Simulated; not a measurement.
# Cu2Sc2O4, PBE +U: a self-consistent calculation at fixed positions

Program: an electronic-structure code (development build), plane waves with its own PAW datasets. The cell matches entry 4000156 of the Crystallography Open Database, at 1.045 times its volume per atom.

## Input

Lengths are in Å, energies in eV and positions fractional. Keys for the starting density, mixing and convergence are left out.

```yaml
crystal:
  lattice:
    - [3.26218164, 0.0, 0.0]
    - [-1.63109082, 2.82513698, 0.0]
    - [0.0, 0.0, 11.55422805]
  atoms:
    - { symbol: Cu, position: [0.3333, 0.6667, 0.25] }
    - { symbol: Cu, position: [0.6666, 0.3333, 0.75] }
    - { symbol: Sc, position: [0.0, 0.0, 0.5] }
    - { symbol: Sc, position: [0.0, 0.0, 0.0] }
    - { symbol: O, position: [0.3333, 0.6667, 0.08928] }
    - { symbol: O, position: [0.6666, 0.3333, 0.58928] }
    - { symbol: O, position: [0.3333, 0.6667, 0.41072] }
    - { symbol: O, position: [0.6667, 0.3334, 0.91072] }
kpoints:
  mp_grid: { grid: [6, 6, 2], shift: [0.0, 0.0, 0.0] }
magnetization:
  spin_polarized: true
scf:
  occupations: { method: gaussian, width: 0.2673 }
hamiltonian:
  pseudopotentials: { kind: paw }
  xc: pbe
  hubbard: { projectors: atomic, sites: [{ species: Cu, l: d, u_eff: 3.32 }] }
basis:
  ecutwfc: 420
```

## Result

- Free energy: -19800.0784 eV per cell, -2475.0098 eV per atom (its zero depends on the PAW datasets)
- Energy extrapolated to zero smearing: -19800.0784 eV per cell
- Valence electrons: 84
- k-points at the start of the run: 40
- Spin: collinear, with every site's spin moment under 0.01 μB

Electrons near each atom are the smooth valence density's integral over a sphere (radii in Å: Cu 1.40, Sc 1.40, O 0.95). The spheres may overlap, only waves up to 11 Å⁻¹ are summed, and the values aren't ionic charges.

| Atom | Electrons |
|---|---|
| Cu 1 | 18.89 |
| Cu 2 | 18.89 |
| Sc 3 | 9.86 |
| Sc 4 | 9.86 |
| O 5 | 5.74 |
| O 6 | 5.74 |
| O 7 | 5.74 |
| O 8 | 5.74 |

Long-wave Fourier components of the smooth valence density, as its integral over the cell times exp(-iG·r), in electrons:

| h k l | d, Å | Re | Im |
|---|---|---|---|
| 0 0 2 | 5.777 | -7.07 | 0.00 |
| 0 0 4 | 2.889 | 30.0 | 0.00 |
| 0 1 0 | 2.825 | -10.9 | 0.00 |
| 1 0 0 | 2.825 | -10.9 | -0.01 |
| 1 -1 0 | 2.825 | -10.9 | -0.01 |
| 0 1 1 | 2.744 | 31.9 | 0.00 |
| 0 1 -1 | 2.744 | -31.9 | 0.00 |
| 1 0 1 | 2.744 | -31.9 | -0.01 |
| 1 0 -1 | 2.744 | 31.9 | 0.01 |
| 1 -1 1 | 2.744 | 31.9 | 0.01 |
| 1 -1 -1 | 2.744 | -31.9 | -0.01 |
| 0 1 2 | 2.538 | 20.7 | 0.00 |
| 0 1 -2 | 2.538 | 20.7 | 0.00 |
| 1 0 2 | 2.538 | 20.7 | 0.01 |

This state isn't known to be the ground state.
